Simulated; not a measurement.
# ScO8P2Cs, PBE with spin-orbit coupling: a self-consistent calculation at fixed positions

Program: an electronic-structure code (development build), plane waves with its own PAW datasets. The cell is a known structure type with other elements put in, then strained and with its atoms displaced. It was generated, and needn't be a real material.

## Input

Lengths are in Å, energies in eV and positions fractional. Keys for the starting density, mixing and convergence are left out.

```yaml
crystal:
  lattice:
    - [4.361865, 2.509064, -0.11382]
    - [4.489758, -2.721419, -0.026691]
    - [0.647365, 0.134934, -9.066521]
  atoms:
    - { symbol: Sc, position: [0.992455, 0.002345, 0.499145] }
    - { symbol: O, position: [0.785026, 0.791399, 0.573381] }
    - { symbol: O, position: [0.214743, 0.23006, 0.416183] }
    - { symbol: O, position: [0.682671, 0.682226, 0.839276] }
    - { symbol: O, position: [0.322325, 0.304297, 0.149215] }
    - { symbol: O, position: [0.317899, 0.779952, 0.636217] }
    - { symbol: O, position: [0.242509, 0.658637, 0.353681] }
    - { symbol: O, position: [0.685038, 0.220666, 0.35867] }
    - { symbol: O, position: [0.784031, 0.32206, 0.638731] }
    - { symbol: P, position: [0.646511, 0.652019, 0.693845] }
    - { symbol: P, position: [0.324768, 0.362428, 0.309633] }
    - { symbol: Cs, position: [0.002487, 0.99536, 0.995161] }
kpoints:
  mp_grid: { grid: [4, 4, 2], shift: [0.5, 0.0, 0.5] }
magnetization:
  noncollinear: true
  spin_orbit: true
scf:
  occupations: { method: fermi_dirac, width: 0.0204 }
hamiltonian:
  pseudopotentials: { kind: paw_fr }
  xc: pbe
basis:
  ecutwfc: 420
```

## Result

- Free energy: -13866.3319 eV per cell, -1155.5277 eV per atom (its zero depends on the PAW datasets)
- Energy extrapolated to zero smearing: -13866.3223 eV per cell
- Valence electrons: 78
- k-points at the start of the run: 16
- Spin: spinor wavefunctions, with every site's spin moment under 0.01 μB

Electrons near each atom are the smooth valence density's integral over a sphere (radii in Å: Sc 1.40, O 0.95, P 1.39, Cs 1.40). The spheres may overlap, only waves up to 11 Å⁻¹ are summed, and the values aren't ionic charges.

| Atom | Electrons |
|---|---|
| Sc 1 | 10.58 |
| O 2 | 5.86 |
| O 3 | 6.06 |
| O 4 | 6.01 |
| O 5 | 5.82 |
| O 6 | 5.81 |
| O 7 | 5.91 |
| O 8 | 5.70 |
| O 9 | 5.79 |
| P 10 | 9.91 |
| P 11 | 10.52 |
| Cs 12 | 6.69 |

Long-wave Fourier components of the smooth valence density, as its integral over the cell times exp(-iG·r), in electrons:

| h k l | d, Å | Re | Im |
|---|---|---|---|
| 0 0 1 | 9.051 | -24.0 | -0.19 |
| 0 1 0 | 4.597 | 4.81 | -0.45 |
| 0 0 2 | 4.526 | 7.03 | 0.43 |
| 1 1 0 | 4.405 | 11.5 | 0.40 |
| 1 0 0 | 4.396 | 5.17 | -0.01 |
| 0 1 1 | 4.126 | -21.3 | 0.71 |
| 1 1 1 | 4.106 | 9.56 | 0.03 |
| 0 1 -1 | 4.072 | 13.5 | -0.54 |
| 1 0 1 | 4.072 | -22.1 | -0.37 |
| 1 0 -1 | 3.846 | 12.1 | -1.02 |
| 1 1 -1 | 3.830 | -26.0 | -0.70 |
| 1 1 2 | 3.306 | 2.46 | 1.04 |
| 1 0 2 | 3.275 | 17.0 | 0.52 |
| 0 1 2 | 3.251 | 17.3 | -1.32 |

A later search on this cell and these settings reached a state 14 meV per atom lower, so the state above isn't the ground state.
